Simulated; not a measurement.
# La2Ni2As2O2, PBE +U with spin-orbit coupling: a self-consistent calculation at fixed positions

Program: an electronic-structure code (development build), plane waves with its own PAW datasets. The cell is a known structure type with other elements put in, then strained and with its atoms displaced. It was generated, and needn't be a real material.

## Input

Lengths are in Å, energies in eV and positions fractional. Keys for the starting density, mixing and convergence are left out.

```yaml
crystal:
  lattice:
    - [3.95923, -0.047419, -0.023832]
    - [-0.047419, 3.983252, -0.026222]
    - [-0.051623, -0.056799, 8.531835]
  atoms:
    - { symbol: La, position: [0.224842, 0.261317, 0.132578] }
    - { symbol: La, position: [0.747837, 0.787387, 0.846342] }
    - { symbol: Ni, position: [0.736895, 0.30464, 0.495797], spin: 2, spin_axis: [-0.00605, -0.00666, 0.99996] }
    - { symbol: Ni, position: [0.218799, 0.758036, 0.51982], spin: -2, spin_axis: [-0.00605, -0.00666, 0.99996] }
    - { symbol: As, position: [0.237513, 0.260752, 0.653189] }
    - { symbol: As, position: [0.742275, 0.742129, 0.359776] }
    - { symbol: O, position: [0.745221, 0.198451, 0.004952] }
    - { symbol: O, position: [0.244563, 0.738839, 0.977024] }
kpoints:
  mp_grid: { grid: [5, 5, 2], shift: [0.5, 0.0, 0.5] }
magnetization:
  noncollinear: true
  spin_orbit: true
scf:
  occupations: { method: cold, width: 0.0393 }
hamiltonian:
  pseudopotentials: { kind: paw_fr }
  xc: pbe
  hubbard:
    projectors: all-electron-ortho-atomic
    sites: [{ species: Ni, l: d, u_eff: 6.92 }]
basis:
  ecutwfc: 420
```

## Result

- Free energy: -35041.0191 eV per cell, -4380.1274 eV per atom (its zero depends on the PAW datasets)
- Energy extrapolated to zero smearing: -35041.0193 eV per cell
- Valence electrons: 100
- k-points at the start of the run: 50
- Spin: spinor wavefunctions
- Total spin moment of the cell: about (0.7, 0.1, 0.2) μB

Electrons near each atom are the smooth valence density's integral over a sphere (radii in Å: La 1.40, Ni 1.38, As 1.40, O 0.95). The spheres may overlap, only waves up to 11 Å⁻¹ are summed, and the values aren't ionic charges. The spin moments are the program's own, under a smooth weight round each atom that overlaps its neighbours', so an atom can show some of a neighbour's spin and they needn't add up to the total.

| Atom | Electrons | Spin moment (x, y, z), μB |
|---|---|---|
| La 1 | 8.37 | 0.01, 0.00, 0.00 |
| La 2 | 8.49 | 0.01, 0.00, 0.00 |
| Ni 3 | 18.11 | 0.10, 0.01, 0.04 |
| Ni 4 | 17.86 | 0.37, 0.05, 0.12 |
| As 5 | 14.34 | 0.05, 0.01, 0.02 |
| As 6 | 14.39 | 0.03, 0.00, 0.01 |
| O 7 | 5.80 | 0.00, 0.00, 0.00 |
| O 8 | 5.75 | 0.01, 0.00, 0.00 |

Eigenvalues of the Hubbard occupation matrices (spin and orbital together):

- Ni 3 3d: 0.84 0.88 0.88 0.89 0.90 0.91 0.94 0.94 0.96 0.96
- Ni 4 3d: 0.10 0.94 0.94 0.95 0.95 0.96 0.96 0.97 0.98 0.99

Long-wave Fourier components of the smooth valence density, as its integral over the cell times exp(-iG·r), in electrons:

| h k l | d, Å | Re | Im |
|---|---|---|---|
| 0 0 1 | 8.531 | -28.2 | 3.85 |
| 0 0 2 | 4.265 | 31.6 | -1.64 |
| 0 1 0 | 3.982 | -3.51 | 0.93 |
| 1 0 0 | 3.958 | 2.93 | 0.45 |
| 0 1 -1 | 3.627 | 0.25 | -2.98 |
| 1 0 -1 | 3.607 | -13.9 | -2.53 |
| 0 1 1 | 3.590 | 13.3 | -0.54 |
| 1 0 1 | 3.574 | 11.4 | -0.75 |
| 0 1 -2 | 2.930 | 21.2 | 0.19 |
| 1 0 -2 | 2.919 | 30.0 | 3.90 |
| 0 1 2 | 2.891 | -26.3 | 1.53 |
| 1 0 2 | 2.884 | -27.2 | -1.04 |
| 0 0 3 | 2.844 | -5.80 | 1.66 |
| 1 -1 0 | 2.842 | -7.18 | -4.20 |

This state isn't known to be the ground state.
